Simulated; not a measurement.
# S6P2Tl2, a composed functional: a self-consistent calculation at fixed positions

Program: an electronic-structure code (development build), plane waves with its own PAW datasets. The cell is a known structure type with other elements put in, at an estimated volume, with no exact symmetry. It was generated, and needn't be a real material.

## Input

Lengths are in Å, energies in eV and positions fractional. Keys for the starting density, mixing and convergence are left out.

```yaml
crystal:
  lattice:
    - [0.03885268, 6.86868982, -0.02297573]
    - [3.86413078, -3.42702112, 4.44445733]
    - [3.89331121, 3.47173623, -4.43595057]
  atoms:
    - { symbol: S, position: [0.507843, 0.310997, 0.298527] }
    - { symbol: S, position: [0.490231, 0.695128, 0.691245] }
    - { symbol: P, position: [0.345066, 0.341167, 0.657567] }
    - { symbol: P, position: [0.656015, 0.662188, 0.333997] }
    - { symbol: Tl, position: [0.00868, 0.733374, 0.723841] }
    - { symbol: Tl, position: [0.004811, 0.257339, 0.253722] }
    - { symbol: S, position: [0.467002, 0.220624, 0.769608] }
    - { symbol: S, position: [0.985384, 0.235665, 0.780864] }
    - { symbol: S, position: [0.532724, 0.775744, 0.225283] }
    - { symbol: S, position: [0.014921, 0.779896, 0.219898] }
kpoints:
  mp_grid: { grid: [4, 3, 3], shift: [0.5, 0.0, 0.5] }
magnetization:
  spin_polarized: false
scf:
  occupations: { method: fermi_dirac }
  lower_state_search: "off"
hamiltonian:
  pseudopotentials: { kind: paw }
  xc:
    exchange: { pbe: { weight: 1.0, kappa: 0.932, mu: 0.1619 } }
    correlation: { pbe: { weight: 1.0, beta: 0.0332 } }
basis:
  ecutwfc: 420
```

## Result

- Free energy: -29634.5400 eV per cell, -2963.4540 eV per atom (its zero depends on the PAW datasets)
- Energy extrapolated to zero smearing: -29634.5400 eV per cell
- Valence electrons: 72
- k-points at the start of the run: 18
- Spin: not polarised

Electrons near each atom are the smooth valence density's integral over a sphere (radii in Å: S 1.32, P 1.39, Tl 1.40). The spheres may overlap, only waves up to 11 Å⁻¹ are summed, and the values aren't ionic charges.

| Atom | Electrons |
|---|---|
| S 1 | 5.60 |
| S 2 | 5.60 |
| P 3 | 5.86 |
| P 4 | 6.01 |
| Tl 5 | 11.13 |
| Tl 6 | 11.14 |
| S 7 | 5.50 |
| S 8 | 5.48 |
| S 9 | 5.57 |
| S 10 | 5.49 |

Long-wave Fourier components of the smooth valence density, as the integral over the cell of the density times exp(-iG·r), in electrons:

| h k l | d, Å | Re | Im |
|---|---|---|---|
| 0 1 0 | 5.842 | -5.96 | 0.02 |
| 0 0 1 | 5.829 | -5.87 | -0.33 |
| 1 -1 1 | 5.446 | 8.31 | -1.03 |
| 1 0 0 | 5.410 | 7.87 | -0.93 |
| 1 0 1 | 5.172 | 10.1 | 0.25 |
| 1 -1 0 | 5.113 | 8.49 | 0.29 |
| 0 1 -1 | 4.429 | 8.57 | -0.70 |
| 0 1 1 | 3.878 | -2.65 | -1.85 |
| 2 -1 1 | 3.434 | 13.0 | -0.48 |
| 1 -1 2 | 3.370 | -2.45 | -0.10 |
| 1 -2 1 | 3.358 | -1.58 | -0.10 |
| 1 1 0 | 3.358 | -1.05 | -0.09 |
| 1 0 -1 | 3.337 | -1.99 | 0.20 |
| 1 0 2 | 3.171 | -11.7 | -1.01 |

This state isn't known to be the ground state.
